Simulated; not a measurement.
# Ti2Si2Sb2, PBE: a self-consistent calculation at fixed positions

Program: an electronic-structure code (development build), plane waves with its own PAW datasets. The cell is a known structure type with other elements put in, then strained and with its atoms displaced. It was generated, and needn't be a real material.

## Input

Lengths are in Å, energies in eV and positions fractional. Keys for the starting density, mixing and convergence are left out.

```yaml
crystal:
  lattice:
    - [3.637026, 0.035844, -0.021889]
    - [0.035844, 3.610537, 0.028504]
    - [-0.048562, 0.063238, 8.153205]
  atoms:
    - { symbol: Ti, position: [0.300337, 0.259533, 0.224003] }
    - { symbol: Ti, position: [0.764648, 0.686277, 0.771451] }
    - { symbol: Si, position: [0.723098, 0.184856, 0.990671] }
    - { symbol: Si, position: [0.327614, 0.71391, 0.986641] }
    - { symbol: Sb, position: [0.344902, 0.195909, 0.630236] }
    - { symbol: Sb, position: [0.751912, 0.790231, 0.404532] }
kpoints:
  mp_grid: { grid: [5, 5, 3], shift: [0.0, 0.0, 0.0] }
magnetization:
  spin_polarized: false
scf:
  occupations: { method: fermi_dirac }
  lower_state_search: "off"
hamiltonian:
  pseudopotentials: { kind: paw }
  xc: pbe
basis:
  ecutwfc: 420
```

## Result

- Free energy: -19241.1992 eV per cell, -3206.8665 eV per atom (its zero depends on the PAW datasets)
- Energy extrapolated to zero smearing: -19241.1399 eV per cell
- Valence electrons: 62
- k-points at the start of the run: 38
- Spin: not polarised

Electrons near each atom are the smooth valence density's integral over a sphere (radii in Å: Ti 1.40, Si 1.40, Sb 1.40). The spheres may overlap, only waves up to 11 Å⁻¹ are summed, and the values aren't ionic charges.

| Atom | Electrons |
|---|---|
| Ti 1 | 10.96 |
| Ti 2 | 11.31 |
| Si 3 | 3.77 |
| Si 4 | 3.79 |
| Sb 5 | 13.30 |
| Sb 6 | 13.21 |

Long-wave Fourier components of the smooth valence density, as its integral over the cell times exp(-iG·r), in electrons:

| h k l | d, Å | Re | Im |
|---|---|---|---|
| 0 0 1 | 8.152 | -10.7 | 2.82 |
| 0 0 2 | 4.076 | -9.83 | -0.64 |
| 1 0 0 | 3.636 | -8.66 | 2.40 |
| 0 1 0 | 3.610 | 2.45 | -0.22 |
| 1 0 -1 | 3.336 | 6.29 | -1.55 |
| 0 1 1 | 3.320 | -7.60 | -3.33 |
| 1 0 1 | 3.306 | -1.63 | -3.42 |
| 0 1 -1 | 3.281 | -1.25 | -0.08 |
| 1 0 -2 | 2.730 | 19.5 | -2.41 |
| 0 1 2 | 2.724 | -15.4 | 2.40 |
| 0 0 3 | 2.717 | 3.78 | -2.73 |
| 1 0 2 | 2.697 | -16.8 | 8.38 |
| 0 1 -2 | 2.681 | 22.2 | 5.03 |
| 1 1 0 | 2.588 | -25.9 | 4.57 |

This state isn't known to be the ground state.
